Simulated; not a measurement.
# As8S8Br, PBE: a self-consistent calculation at fixed positions

Program: an electronic-structure code (development build), plane waves with its own PAW datasets. The cell is a crystal's, with a point defect. It was generated, and needn't be a real material.

## Input

Lengths are in Å, energies in eV and positions fractional. Keys for the starting density, mixing and convergence are left out.

```yaml
crystal:
  lattice:
    - [5.058011, 4.741967, -0.007627]
    - [5.044216, -4.727213, -0.015861]
    - [1.978103, -0.004795, -8.740197]
  atoms:
    - { symbol: As, position: [0.786635, 0.196219, 0.955289] }
    - { symbol: As, position: [0.822721, 0.188462, 0.548054] }
    - { symbol: As, position: [0.184619, 0.802879, 0.050652] }
    - { symbol: As, position: [0.203663, 0.785303, 0.42901] }
    - { symbol: As, position: [0.453737, 0.258373, 0.876721] }
    - { symbol: As, position: [0.76726, 0.543898, 0.623312] }
    - { symbol: As, position: [0.562482, 0.769596, 0.126696] }
    - { symbol: As, position: [0.227836, 0.429941, 0.365406] }
    - { symbol: S, position: [0.95411, 0.045411, 0.725947] }
    - { symbol: S, position: [0.052949, 0.95477, 0.266724] }
    - { symbol: S, position: [0.429066, 0.524474, 0.775532] }
    - { symbol: S, position: [0.529382, 0.455953, 0.269589] }
    - { symbol: S, position: [0.491849, 0.13377, 0.647622] }
    - { symbol: S, position: [0.89333, 0.489572, 0.846921] }
    - { symbol: S, position: [0.506327, 0.903919, 0.333506] }
    - { symbol: S, position: [0.115622, 0.523773, 0.136553] }
    - { symbol: Br, position: [0.360636, 0.171413, 0.142291] }
kpoints:
  mp_grid: { grid: [3, 3, 2], shift: [0.0, 0.0, 0.5] }
magnetization:
  spin_polarized: false
scf:
  occupations: { method: fermi_dirac }
  lower_state_search: "off"
hamiltonian:
  pseudopotentials: { kind: paw }
  xc: pbe
basis:
  ecutwfc: 420
```

## Result

- Free energy: -48844.4770 eV per cell, -2873.2045 eV per atom (its zero depends on the PAW datasets)
- Energy extrapolated to zero smearing: -48844.4128 eV per cell
- Valence electrons: 175
- k-points at the start of the run: 9
- Spin: not polarised

Electrons near each atom are the smooth valence density's integral over a sphere (radii in Å: As 1.40, S 1.32, Br 1.40). The spheres may overlap, only waves up to 11 Å⁻¹ are summed, and the values aren't ionic charges.

| Atom | Electrons |
|---|---|
| As 1 | 13.97 |
| As 2 | 14.23 |
| As 3 | 14.24 |
| As 4 | 14.27 |
| As 5 | 14.72 |
| As 6 | 13.87 |
| As 7 | 14.05 |
| As 8 | 14.19 |
| S 9 | 5.43 |
| S 10 | 5.50 |
| S 11 | 5.63 |
| S 12 | 5.44 |
| S 13 | 5.28 |
| S 14 | 5.35 |
| S 15 | 5.44 |
| S 16 | 5.61 |
| Br 17 | 6.29 |

Long-wave Fourier components of the smooth valence density, as its integral over the cell times exp(-iG·r), in electrons:

| h k l | d, Å | Re | Im |
|---|---|---|---|
| 0 0 1 | 8.736 | 4.63 | -8.16 |
| 1 0 0 | 6.837 | -9.88 | -4.95 |
| 0 1 0 | 6.815 | -7.21 | -7.66 |
| 1 0 1 | 5.836 | -51.2 | 0.21 |
| 0 1 1 | 5.831 | 40.2 | -5.52 |
| 1 0 -1 | 5.023 | 20.8 | -4.52 |
| 0 1 -1 | 5.008 | -21.0 | 3.78 |
| 1 1 0 | 4.924 | 28.9 | 6.21 |
| 1 1 1 | 4.768 | -1.49 | 10.9 |
| 1 -1 0 | 4.735 | -22.3 | -3.70 |
| 0 0 2 | 4.368 | 14.4 | -1.52 |
| 1 -1 -1 | 4.166 | -20.0 | -5.58 |
| 1 -1 1 | 4.160 | 19.2 | -4.63 |
| 0 1 2 | 3.969 | 32.3 | -6.97 |

This state isn't known to be the ground state.
